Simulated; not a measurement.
# Hg2Pd2, PBE: a self-consistent calculation at fixed positions

Program: an electronic-structure code (development build), plane waves with its own PAW datasets. The cell is disordered. It was generated, and needn't be a real material.

## Input

Lengths are in Å, energies in eV and positions fractional. Keys for the starting density, mixing and convergence are left out.

```yaml
crystal:
  lattice:
    - [4.819466, -0.438203, -0.304166]
    - [0.080641, 3.729158, 0.512985]
    - [-0.039398, 0.020644, 3.962198]
  atoms:
    - { symbol: Hg, position: [0.643985, 0.088582, 0.520058] }
    - { symbol: Pd, position: [0.496339, 0.58688, 0.018036] }
    - { symbol: Pd, position: [0.132479, 0.028361, 0.200382] }
    - { symbol: Hg, position: [0.980884, 0.585902, 0.746214] }
kpoints:
  mp_grid: { grid: [4, 5, 5], shift: [0.5, 0.5, 0.0] }
magnetization:
  spin_polarized: false
scf:
  occupations: { method: fermi_dirac }
  lower_state_search: "off"
hamiltonian:
  pseudopotentials: { kind: paw }
  xc: pbe
basis:
  ecutwfc: 420
```

## Result

- Free energy: -41571.5516 eV per cell, -10392.8879 eV per atom (its zero depends on the PAW datasets)
- Energy extrapolated to zero smearing: -41571.5319 eV per cell
- Valence electrons: 76
- k-points at the start of the run: 50
- Spin: not polarised

Electrons near each atom are the smooth valence density's integral over a sphere (radii in Å: Hg 1.40, Pd 1.40). The spheres may overlap, only waves up to 11 Å⁻¹ are summed, and the values aren't ionic charges.

| Atom | Electrons |
|---|---|
| Hg 1 | 18.83 |
| Pd 2 | 17.40 |
| Pd 3 | 17.37 |
| Hg 4 | 18.90 |

Long-wave Fourier components of the smooth valence density, as its integral over the cell times exp(-iG·r), in electrons:

| h k l | d, Å | Re | Im |
|---|---|---|---|
| 1 0 0 | 4.825 | 1.21 | 3.34 |
| 0 0 1 | 3.915 | 2.81 | 2.09 |
| 0 1 0 | 3.719 | 1.61 | 4.39 |
| 1 0 -1 | 3.139 | 9.48 | -18.6 |
| 1 -1 0 | 3.046 | -2.53 | -4.26 |
| 1 0 1 | 2.950 | -12.6 | -7.33 |
| 0 1 1 | 2.901 | -22.8 | -7.19 |
| 1 1 0 | 2.854 | 3.44 | 1.67 |
| 1 -1 -1 | 2.603 | 20.6 | 18.7 |
| 0 1 -1 | 2.530 | -8.32 | 26.3 |
| 2 0 0 | 2.413 | 15.9 | -16.3 |
| 1 1 1 | 2.384 | -2.47 | -31.7 |
| 1 -1 1 | 2.245 | 18.8 | -15.6 |
| 1 1 -1 | 2.236 | 22.3 | -1.95 |

This state isn't known to be the ground state.
